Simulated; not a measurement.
# Ge2Zr2S2, PBE: a self-consistent calculation at fixed positions

Program: an electronic-structure code (development build), plane waves with its own PAW datasets. The cell is a known structure type with other elements put in, then strained and with its atoms displaced. It was generated, and needn't be a real material.

## Input

Lengths are in Å, energies in eV and positions fractional. Keys for the starting density, mixing and convergence are left out.

```yaml
crystal:
  lattice:
    - [3.579276, 0.0246, -0.015954]
    - [0.0246, 3.603155, -0.006531]
    - [-0.035625, -0.014583, 8.080444]
  atoms:
    - { symbol: Ge, position: [0.996613, 0.908578, 0.966899] }
    - { symbol: Ge, position: [0.496687, 0.509161, 0.010524] }
    - { symbol: Zr, position: [0.038147, 0.533959, 0.261076] }
    - { symbol: Zr, position: [0.474357, 0.981218, 0.746745] }
    - { symbol: S, position: [0.041216, 0.434551, 0.613716] }
    - { symbol: S, position: [0.397078, 0.001012, 0.353646] }
kpoints:
  mp_grid: { grid: [5, 5, 3], shift: [0.5, 0.0, 0.5] }
magnetization:
  spin_polarized: false
scf:
  occupations: { method: fermi_dirac }
  lower_state_search: "off"
hamiltonian:
  pseudopotentials: { kind: paw }
  xc: pbe
basis:
  ecutwfc: 420
```

## Result

- Free energy: -18765.8617 eV per cell, -3127.6436 eV per atom (its zero depends on the PAW datasets)
- Energy extrapolated to zero smearing: -18765.8450 eV per cell
- Valence electrons: 64
- k-points at the start of the run: 38
- Spin: not polarised

Electrons near each atom are the smooth valence density's integral over a sphere (radii in Å: Ge 1.40, Zr 1.40, S 1.32). The spheres may overlap, only waves up to 11 Å⁻¹ are summed, and the values aren't ionic charges.

| Atom | Electrons |
|---|---|
| Ge 1 | 13.53 |
| Ge 2 | 13.46 |
| Zr 3 | 10.36 |
| Zr 4 | 10.22 |
| S 5 | 5.42 |
| S 6 | 5.62 |

Long-wave Fourier components of the smooth valence density, as its integral over the cell times exp(-iG·r), in electrons:

| h k l | d, Å | Re | Im |
|---|---|---|---|
| 0 0 1 | 8.080 | 17.8 | 1.13 |
| 0 0 2 | 4.040 | 5.20 | 3.72 |
| 0 1 0 | 3.603 | -1.28 | 7.40 |
| 1 0 0 | 3.579 | 0.47 | -5.87 |
| 0 1 -1 | 3.295 | -1.53 | -4.22 |
| 0 1 1 | 3.286 | -0.85 | 17.9 |
| 1 0 -1 | 3.283 | 0.27 | 7.97 |
| 1 0 1 | 3.262 | -2.84 | -4.24 |
| 0 1 -2 | 2.694 | -0.07 | -4.32 |
| 0 0 3 | 2.693 | 20.5 | 4.44 |
| 1 0 -2 | 2.691 | -0.62 | 0.42 |
| 0 1 2 | 2.684 | -5.91 | 10.7 |
| 1 0 2 | 2.667 | 0.92 | 4.36 |
| 1 1 0 | 2.557 | 3.78 | 3.97 |

This state isn't known to be the ground state.
